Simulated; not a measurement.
# Sc4Te4V, PBE: a self-consistent calculation at fixed positions

Program: an electronic-structure code (development build), plane waves with its own PAW datasets. The cell is a crystal's, with a point defect. It was generated, and needn't be a real material.

## Input

Lengths are in Å, energies in eV and positions fractional. Keys for the starting density, mixing and convergence are left out.

```yaml
crystal:
  lattice:
    - [6.56514, 3.923888, 0.088873]
    - [-2.054801, 3.692523, -0.023588]
    - [0.091876, 0.008541, 6.956341]
  atoms:
    - { symbol: Sc, position: [0.996655, 0.013708, 0.999253] }
    - { symbol: Sc, position: [0.494751, 0.496818, 0.995967] }
    - { symbol: Sc, position: [0.992493, 0.978457, 0.498533] }
    - { symbol: Sc, position: [0.500006, 0.49593, 0.50181] }
    - { symbol: Te, position: [0.165801, 0.499075, 0.249417] }
    - { symbol: Te, position: [0.665714, 0.001931, 0.261584] }
    - { symbol: Te, position: [0.336141, 0.00839, 0.746378] }
    - { symbol: Te, position: [0.832919, 0.494225, 0.750615] }
    - { symbol: V, position: [0.3468, 0.052543, 0.190284] }
kpoints:
  mp_grid: { grid: [3, 4, 3], shift: [0.0, 0.0, 0.5] }
magnetization:
  spin_polarized: false
scf:
  occupations: { method: fermi_dirac }
  lower_state_search: "off"
hamiltonian:
  pseudopotentials: { kind: paw }
  xc: pbe
basis:
  ecutwfc: 420
```

## Result

- Free energy: -39381.8999 eV per cell, -4375.7667 eV per atom (its zero depends on the PAW datasets)
- Energy extrapolated to zero smearing: -39381.7374 eV per cell
- Valence electrons: 121
- k-points at the start of the run: 19
- Spin: not polarised

Electrons near each atom are the smooth valence density's integral over a sphere (radii in Å: Sc 1.40, Te 1.40, V 1.40). The spheres may overlap, only waves up to 11 Å⁻¹ are summed, and the values aren't ionic charges.

| Atom | Electrons |
|---|---|
| Sc 1 | 9.48 |
| Sc 2 | 9.64 |
| Sc 3 | 9.46 |
| Sc 4 | 9.51 |
| Te 5 | 14.39 |
| Te 6 | 14.30 |
| Te 7 | 14.19 |
| Te 8 | 14.22 |
| V 9 | 12.58 |

Long-wave Fourier components of the smooth valence density, as its integral over the cell times exp(-iG·r), in electrons:

| h k l | d, Å | Re | Im |
|---|---|---|---|
| 1 0 0 | 7.643 | -7.21 | -9.42 |
| 0 0 1 | 6.955 | 3.12 | -10.7 |
| 1 0 1 | 5.206 | -10.3 | 0.86 |
| 1 0 -1 | 5.084 | 6.95 | -9.72 |
| 0 1 0 | 4.223 | 9.62 | -4.62 |
| 2 0 0 | 3.821 | 4.74 | 10.8 |
| 1 1 0 | 3.746 | -0.78 | -4.08 |
| 1 -1 0 | 3.649 | 4.63 | -9.31 |
| 0 1 -1 | 3.629 | 4.37 | 5.92 |
| 0 1 1 | 3.591 | 0.14 | -11.3 |
| 0 0 2 | 3.477 | -20.8 | -4.95 |
| 2 0 1 | 3.384 | -28.8 | 6.93 |
| 2 0 -1 | 3.316 | 27.0 | 0.53 |
| 1 1 1 | 3.300 | 28.0 | 2.80 |

This state isn't known to be the ground state.
